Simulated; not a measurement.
# As2Mn2Yb, r2SCAN: a self-consistent calculation at fixed positions

Program: an electronic-structure code (development build), plane waves with its own PAW datasets. The cell is strained, with displaced atoms. It was generated, and needn't be a real material.

## Input

Lengths are in Å, energies in eV and positions fractional. Keys for the starting density, mixing and convergence are left out.

```yaml
crystal:
  lattice:
    - [2.093589, 3.607906, 0.010893]
    - [-1.985095, 3.545267, 0.002508]
    - [0.013818, 0.01275, 6.925771]
  atoms:
    - { symbol: As, position: [0.363539, 0.338959, 0.240319] }
    - { symbol: As, position: [0.655002, 0.710862, 0.736476] }
    - { symbol: Mn, position: [0.327646, 0.334066, 0.602118], spin: 4.5 }
    - { symbol: Mn, position: [0.663644, 0.657745, 0.363878], spin: -4.5 }
    - { symbol: Yb, position: [0.997322, 0.958164, 0.02884], spin: 1.0 }
kpoints:
  mp_grid: { grid: [5, 5, 3], shift: [0.5, 0.0, 0.0] }
magnetization:
  spin_polarized: true
scf:
  occupations: { method: fermi_dirac }
hamiltonian:
  pseudopotentials: { kind: paw }
  xc: r2scan
basis:
  ecutwfc: 500
```

## Result

- Free energy: -31346.9572 eV per cell, -6269.3914 eV per atom (its zero depends on the PAW datasets)
- Energy extrapolated to zero smearing: -31346.9106 eV per cell
- Valence electrons: 84
- k-points at the start of the run: 38
- Spin: collinear
- Total spin moment of the cell: about 0.0 μB

Electrons near each atom are the smooth valence density's integral over a sphere (radii in Å: As 1.40, Mn 1.40, Yb 1.40). The spheres may overlap, only waves up to 11 Å⁻¹ are summed, and the values aren't ionic charges. The spin moments are the program's own, from other spheres that don't overlap.

| Atom | Electrons | Spin moment, μB |
|---|---|---|
| As 1 | 14.57 | -0.01 |
| As 2 | 14.34 | -0.01 |
| Mn 3 | 14.23 | 3.87 |
| Mn 4 | 14.30 | -3.76 |
| Yb 5 | 22.12 | -0.15 |

Long-wave Fourier components of the smooth valence density, as its integral over the cell times exp(-iG·r), in electrons:

| h k l | d, Å | Re | Im |
|---|---|---|---|
| 0 0 1 | 6.926 | 1.15 | -6.13 |
| 1 0 0 | 3.589 | -6.89 | 0.82 |
| 1 1 0 | 3.575 | -4.36 | 6.78 |
| 0 1 0 | 3.496 | -3.18 | 5.73 |
| 0 0 2 | 3.463 | -3.66 | -9.21 |
| 1 0 1 | 3.194 | 20.5 | -0.29 |
| 1 1 1 | 3.182 | 30.1 | -1.75 |
| 1 0 -1 | 3.180 | 28.4 | 1.51 |
| 1 1 -1 | 3.172 | 18.0 | 11.7 |
| 0 1 -1 | 3.123 | 29.8 | 3.16 |
| 0 1 1 | 3.119 | 18.0 | 5.69 |
| 1 0 2 | 2.499 | 8.71 | -7.93 |
| 1 1 2 | 2.492 | 37.5 | 2.22 |
| 1 0 -2 | 2.486 | 38.5 | 0.51 |

This state isn't known to be the ground state.
